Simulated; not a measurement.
# Pd4Pb2La4, r2SCAN: a self-consistent calculation at fixed positions

Program: an electronic-structure code (development build), plane waves with its own PAW datasets. The cell is a slab in vacuum. It was generated, and needn't be a real material.

## Input

Lengths are in Å, energies in eV and positions fractional. Keys for the starting density, mixing and convergence are left out.

```yaml
crystal:
  lattice:
    - [7.859498, 0.0, 0.0]
    - [0.049277, 7.987348, 0.0]
    - [0.0, 0.0, 11.488768]
  atoms:
    - { symbol: Pd, position: [0.380239, 0.857866, 0.105578] }
    - { symbol: Pd, position: [0.13103, 0.373755, 0.074135] }
    - { symbol: Pd, position: [0.652426, 0.131069, 0.092837] }
    - { symbol: Pd, position: [0.840611, 0.575574, 0.063926] }
    - { symbol: Pb, position: [0.00344, 0.99127, 0.086394] }
    - { symbol: Pb, position: [0.461782, 0.515244, 0.036479] }
    - { symbol: La, position: [0.178949, 0.645548, 0.25891] }
    - { symbol: La, position: [0.338225, 0.186341, 0.288712] }
    - { symbol: La, position: [0.826972, 0.303601, 0.275982] }
    - { symbol: La, position: [0.698333, 0.810661, 0.262951] }
kpoints:
  mp_grid: { grid: [3, 3, 1], shift: [0.0, 0.5, 0.0] }
magnetization:
  spin_polarized: false
scf:
  occupations: { method: fermi_dirac, width: 0.1174 }
  lower_state_search: "off"
hamiltonian:
  pseudopotentials: { kind: paw }
  xc: r2scan
basis:
  ecutwfc: 500
```

## Result

- Free energy: -76840.6755 eV per cell, -7684.0676 eV per atom (its zero depends on the PAW datasets)
- Energy extrapolated to zero smearing: -76840.3488 eV per cell
- Valence electrons: 144
- k-points at the start of the run: 5
- Spin: not polarised

Electrons near each atom are the smooth valence density's integral over a sphere (radii in Å: Pd 1.40, Pb 1.40, La 1.40). The spheres may overlap, only waves up to 11 Å⁻¹ are summed, and the values aren't ionic charges.

| Atom | Electrons |
|---|---|
| Pd 1 | 17.16 |
| Pd 2 | 17.14 |
| Pd 3 | 17.13 |
| Pd 4 | 17.08 |
| Pb 5 | 11.95 |
| Pb 6 | 11.94 |
| La 7 | 8.14 |
| La 8 | 8.08 |
| La 9 | 8.13 |
| La 10 | 8.10 |

Long-wave Fourier components of the smooth valence density, as its integral over the cell times exp(-iG·r), in electrons:

| h k l | d, Å | Re | Im |
|---|---|---|---|
| 0 0 1 | 11.489 | 79.3 | -84.7 |
| 0 1 0 | 7.987 | -6.45 | -2.97 |
| 1 0 0 | 7.859 | -0.59 | 1.61 |
| 0 1 1 | 6.558 | -9.35 | -3.09 |
| 0 1 -1 | 6.558 | -6.47 | 3.86 |
| 1 0 1 | 6.487 | 0.68 | 1.59 |
| 1 0 -1 | 6.487 | -0.32 | 1.57 |
| 0 0 2 | 5.744 | 15.5 | -61.8 |
| 1 1 0 | 5.620 | -8.90 | -2.76 |
| 1 -1 0 | 5.585 | -14.8 | 8.81 |
| 1 1 1 | 5.048 | -1.80 | 3.27 |
| 1 1 -1 | 5.048 | -0.49 | -11.7 |
| 1 -1 1 | 5.023 | -0.58 | 21.1 |
| 1 -1 -1 | 5.023 | -11.2 | -8.06 |

This state isn't known to be the ground state.
